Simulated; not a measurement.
# I6Pb2TeMg, a composed functional: a self-consistent calculation at fixed positions

Program: an electronic-structure code (development build), plane waves with its own PAW datasets. The cell is a known structure type with other elements put in, at an estimated volume. It was generated, and needn't be a real material.

## Input

Lengths are in Å, energies in eV and positions fractional. Keys for the starting density, mixing and convergence are left out.

```yaml
crystal:
  lattice:
    - [0.0, 5.389414, 5.389414]
    - [5.389414, 0.0, 5.389414]
    - [5.389414, 5.389414, 0.0]
  atoms:
    - { symbol: I, position: [0.7393, 0.2607, 0.2607] }
    - { symbol: I, position: [0.2607, 0.7393, 0.2607] }
    - { symbol: I, position: [0.2607, 0.7393, 0.7393] }
    - { symbol: I, position: [0.7393, 0.2607, 0.7393] }
    - { symbol: I, position: [0.2607, 0.2607, 0.7393] }
    - { symbol: I, position: [0.7393, 0.7393, 0.2607] }
    - { symbol: Pb, position: [0.25, 0.25, 0.25] }
    - { symbol: Pb, position: [0.75, 0.75, 0.75] }
    - { symbol: Te, position: [0.5, 0.5, 0.5] }
    - { symbol: Mg, position: [0.0, 0.0, 0.0] }
kpoints:
  mp_grid: { grid: [3, 3, 3], shift: [0.0, 0.0, 0.0] }
magnetization:
  spin_polarized: false
scf:
  occupations: { method: fermi_dirac }
  lower_state_search: "off"
hamiltonian:
  pseudopotentials: { kind: paw }
  xc: { exchange: r2scan, correlation: pbe }
basis:
  ecutwfc: 500
```

## Result

- Free energy: -77919.3987 eV per cell, -7791.9399 eV per atom (its zero depends on the PAW datasets)
- Energy extrapolated to zero smearing: -77919.2468 eV per cell
- Valence electrons: 156
- k-points at the start of the run: 4
- Spin: not polarised

Electrons near each atom are the smooth valence density's integral over a sphere (radii in Å: I 1.40, Pb 1.40, Te 1.40, Mg 1.40). The spheres may overlap, only waves up to 11 Å⁻¹ are summed, and the values aren't ionic charges.

| Atom | Electrons |
|---|---|
| I 1 | 15.24 |
| I 2 | 15.24 |
| I 3 | 15.24 |
| I 4 | 15.24 |
| I 5 | 15.24 |
| I 6 | 15.24 |
| Pb 7 | 11.78 |
| Pb 8 | 11.78 |
| Te 9 | 14.64 |
| Mg 10 | 9.03 |

Long-wave Fourier components of the smooth valence density, as its integral over the cell times exp(-iG·r), in electrons:

| h k l | d, Å | Re | Im |
|---|---|---|---|
| 0 0 1 | 6.223 | -10.7 | 0.00 |
| 0 1 0 | 6.223 | -10.7 | 0.00 |
| 1 0 0 | 6.223 | -10.7 | 0.00 |
| 1 1 1 | 6.223 | -10.7 | 0.00 |
| 0 1 1 | 5.389 | 28.0 | 0.00 |
| 1 0 1 | 5.389 | 28.0 | 0.00 |
| 1 1 0 | 5.389 | 28.0 | 0.00 |
| 0 1 -1 | 3.811 | 13.3 | 0.00 |
| 1 0 -1 | 3.811 | 13.3 | 0.00 |
| 1 1 2 | 3.811 | 13.3 | 0.00 |
| 1 2 1 | 3.811 | 13.3 | 0.00 |
| 1 -1 0 | 3.811 | 13.3 | 0.00 |
| 2 1 1 | 3.811 | 13.3 | 0.00 |
| 0 1 2 | 3.250 | -1.17 | 0.00 |

This state isn't known to be the ground state.
